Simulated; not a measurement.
# Li2Br4Rb2, PBE: a self-consistent calculation at fixed positions

Program: an electronic-structure code (development build), plane waves with its own PAW datasets. The cell is strained, with displaced atoms. It was generated, and needn't be a real material.

## Input

Lengths are in Å, energies in eV and positions fractional. Keys for the starting density, mixing and convergence are left out.

```yaml
crystal:
  lattice:
    - [-0.003928, 4.370645, -0.081782]
    - [7.511983, -2.192127, 0.020244]
    - [0.020904, 0.143438, -7.596563]
  atoms:
    - { symbol: Li, position: [0.065616, 0.207762, 0.207584] }
    - { symbol: Li, position: [0.811243, 0.794363, 0.743795] }
    - { symbol: Br, position: [0.946995, 0.005179, 0.983853] }
    - { symbol: Br, position: [0.998632, 0.000708, 0.523264] }
    - { symbol: Br, position: [0.321436, 0.627331, 0.768313] }
    - { symbol: Br, position: [0.594997, 0.400742, 0.234334] }
    - { symbol: Rb, position: [0.618723, 0.247805, 0.744776] }
    - { symbol: Rb, position: [0.345956, 0.754183, 0.28843] }
kpoints:
  mp_grid: { grid: [4, 3, 3], shift: [0.0, 0.5, 0.5] }
magnetization:
  spin_polarized: false
scf:
  occupations: { method: fermi_dirac }
  lower_state_search: "off"
hamiltonian:
  pseudopotentials: { kind: paw }
  xc: pbe
basis:
  ecutwfc: 420
```

## Result

- Free energy: -18089.4686 eV per cell, -2261.1836 eV per atom (its zero depends on the PAW datasets)
- Energy extrapolated to zero smearing: -18089.4686 eV per cell
- Valence electrons: 52
- k-points at the start of the run: 19
- Spin: not polarised

Electrons near each atom are the smooth valence density's integral over a sphere (radii in Å: Li 1.40, Br 1.40, Rb 1.40). The spheres may overlap, only waves up to 11 Å⁻¹ are summed, and the values aren't ionic charges.

| Atom | Electrons |
|---|---|
| Li 1 | 2.80 |
| Li 2 | 3.18 |
| Br 3 | 6.17 |
| Br 4 | 6.16 |
| Br 5 | 6.14 |
| Br 6 | 6.11 |
| Rb 7 | 7.46 |
| Rb 8 | 7.45 |

Long-wave Fourier components of the smooth valence density, as its integral over the cell times exp(-iG·r), in electrons:

| h k l | d, Å | Re | Im |
|---|---|---|---|
| 0 0 1 | 7.593 | -0.12 | 1.87 |
| 0 1 0 | 7.510 | 4.74 | 0.61 |
| 0 1 1 | 5.354 | 0.94 | -0.14 |
| 0 1 -1 | 5.324 | -2.45 | -4.04 |
| 1 -1 0 | 4.197 | 3.52 | 2.11 |
| 1 0 0 | 4.192 | -1.77 | 0.25 |
| 0 0 2 | 3.796 | -13.9 | 0.67 |
| 0 2 0 | 3.755 | -4.71 | -0.32 |
| 1 0 1 | 3.730 | -4.14 | 2.28 |
| 1 -1 1 | 3.728 | 1.74 | 0.96 |
| 1 -1 -1 | 3.620 | 0.47 | 1.58 |
| 1 0 -1 | 3.613 | 5.28 | 1.17 |
| 0 1 2 | 3.396 | 6.71 | -0.88 |
| 0 1 -2 | 3.380 | 15.3 | 0.27 |

This state isn't known to be the ground state.
